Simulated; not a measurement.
# Ba2Bi2O6F, a composed functional: a self-consistent calculation at fixed positions

Program: an electronic-structure code (development build), plane waves with its own PAW datasets. The cell is a crystal's, with a point defect. It was generated, and needn't be a real material.

## Input

Lengths are in Å, energies in eV and positions fractional. Keys for the starting density, mixing and convergence are left out.

```yaml
crystal:
  lattice:
    - [3.271084, 3.21556, 4.568335]
    - [3.265509, -3.172064, 4.54149]
    - [3.199512, 3.177687, -4.46455]
  atoms:
    - { symbol: Ba, position: [0.25001, 0.495738, 0.248368] }
    - { symbol: Ba, position: [0.750928, 0.492498, 0.745307] }
    - { symbol: Bi, position: [0.007699, 0.001743, 0.005992] }
    - { symbol: Bi, position: [0.497312, 0.988608, 0.484962] }
    - { symbol: O, position: [0.251228, 0.073884, 0.80661] }
    - { symbol: O, position: [0.72906, 0.938591, 0.200406] }
    - { symbol: O, position: [0.201769, 0.019609, 0.315978] }
    - { symbol: O, position: [0.285074, 0.480196, 0.711161] }
    - { symbol: O, position: [0.784037, 0.000961, 0.700159] }
    - { symbol: O, position: [0.707985, 0.524474, 0.295481] }
    - { symbol: F, position: [0.616373, 0.996985, 0.77802] }
kpoints:
  mp_grid: { grid: [4, 4, 4], shift: [0.0, 0.0, 0.0] }
magnetization:
  spin_polarized: false
scf:
  occupations: { method: fermi_dirac }
  lower_state_search: "off"
hamiltonian:
  pseudopotentials: { kind: paw }
  xc:
    exchange: { pbe: { weight: 1.0, kappa: 0.76, mu: 0.1121 } }
    correlation: { pbe: { weight: 1.0, beta: 0.0389 } }
basis:
  ecutwfc: 420
```

## Result

- Free energy: -40321.9903 eV per cell, -3665.6355 eV per atom (its zero depends on the PAW datasets)
- Energy extrapolated to zero smearing: -40321.9535 eV per cell
- Valence electrons: 93
- k-points at the start of the run: 36
- Spin: not polarised

Electrons near each atom are the smooth valence density's integral over a sphere (radii in Å: Ba 1.40, Bi 1.40, O 0.95, F 0.96). The spheres may overlap, only waves up to 11 Å⁻¹ are summed, and the values aren't ionic charges.

| Atom | Electrons |
|---|---|
| Ba 1 | 7.31 |
| Ba 2 | 7.31 |
| Bi 3 | 12.66 |
| Bi 4 | 13.16 |
| O 5 | 5.57 |
| O 6 | 5.56 |
| O 7 | 5.58 |
| O 8 | 5.53 |
| O 9 | 6.25 |
| O 10 | 5.57 |
| F 11 | 7.30 |

Long-wave Fourier components of the smooth valence density, as its integral over the cell times exp(-iG·r), in electrons:

| h k l | d, Å | Re | Im |
|---|---|---|---|
| 1 1 0 | 5.306 | -6.63 | 2.04 |
| 1 0 0 | 5.236 | -5.26 | 3.24 |
| 0 0 1 | 5.208 | -2.17 | 4.65 |
| 0 1 -1 | 5.194 | -1.71 | -5.27 |
| 1 0 1 | 4.547 | 15.3 | -3.19 |
| 0 1 0 | 4.540 | 25.6 | -0.62 |
| 1 1 -1 | 4.516 | 21.2 | 4.90 |
| 2 1 0 | 3.236 | 17.8 | -5.77 |
| 1 1 1 | 3.232 | 8.06 | -1.48 |
| 1 2 -1 | 3.214 | 18.1 | 4.98 |
| 1 -1 1 | 3.194 | 10.7 | -3.62 |
| 1 0 -1 | 3.189 | 17.2 | 3.34 |
| 0 1 -2 | 3.173 | 11.4 | -2.59 |
| 2 1 1 | 2.766 | -1.80 | -2.84 |

This state isn't known to be the ground state.
